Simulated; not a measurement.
# Pt4La2, PBE: a self-consistent calculation at fixed positions

Program: an electronic-structure code (development build), plane waves with its own PAW datasets. The cell is strained, with displaced atoms. It was generated, and needn't be a real material.

## Input

Lengths are in Å, energies in eV and positions fractional. Keys for the starting density, mixing and convergence are left out.

```yaml
crystal:
  lattice:
    - [0.015342, 3.936628, 3.865988]
    - [4.049169, -0.038473, 3.919802]
    - [3.856206, 3.797479, 0.154491]
  atoms:
    - { symbol: Pt, position: [0.640127, 0.615346, 0.610599] }
    - { symbol: Pt, position: [0.153032, 0.619657, 0.614931] }
    - { symbol: Pt, position: [0.645077, 0.606408, 0.103453] }
    - { symbol: Pt, position: [0.623904, 0.119867, 0.60936] }
    - { symbol: La, position: [0.995497, 0.996968, 0.995293] }
    - { symbol: La, position: [0.243709, 0.236101, 0.252916] }
kpoints:
  mp_grid: { grid: [4, 4, 4], shift: [0.0, 0.0, 0.0] }
magnetization:
  spin_polarized: false
scf:
  occupations: { method: fermi_dirac }
  lower_state_search: "off"
hamiltonian:
  pseudopotentials: { kind: paw }
  xc: pbe
basis:
  ecutwfc: 420
```

## Result

- Free energy: -62598.2946 eV per cell, -10433.0491 eV per atom (its zero depends on the PAW datasets)
- Energy extrapolated to zero smearing: -62598.2346 eV per cell
- Valence electrons: 94
- k-points at the start of the run: 36
- Spin: not polarised

Electrons near each atom are the smooth valence density's integral over a sphere (radii in Å: Pt 1.40, La 1.40). The spheres may overlap, only waves up to 11 Å⁻¹ are summed, and the values aren't ionic charges.

| Atom | Electrons |
|---|---|
| Pt 1 | 17.10 |
| Pt 2 | 17.11 |
| Pt 3 | 17.15 |
| Pt 4 | 17.08 |
| La 5 | 8.33 |
| La 6 | 8.33 |

Long-wave Fourier components of the smooth valence density, as its integral over the cell times exp(-iG·r), in electrons:

| h k l | d, Å | Re | Im |
|---|---|---|---|
| 0 1 0 | 4.586 | -14.6 | 11.7 |
| 1 1 1 | 4.532 | -12.7 | -14.1 |
| 1 0 0 | 4.505 | -12.8 | 14.1 |
| 0 0 1 | 4.295 | -14.5 | 12.3 |
| 0 1 1 | 3.938 | -1.77 | -0.43 |
| 1 0 1 | 3.882 | 2.69 | 0.21 |
| 1 1 0 | 3.811 | 0.81 | -0.59 |
| 1 -1 0 | 2.831 | 6.86 | -1.80 |
| 1 2 1 | 2.816 | 6.82 | 0.08 |
| 2 1 1 | 2.758 | 6.88 | 5.23 |
| 1 1 2 | 2.703 | 6.52 | -1.21 |
| 0 1 -1 | 2.682 | 6.30 | 0.54 |
| 1 0 -1 | 2.667 | 6.60 | 2.31 |
| 0 2 1 | 2.426 | 13.6 | 15.9 |

This state isn't known to be the ground state.
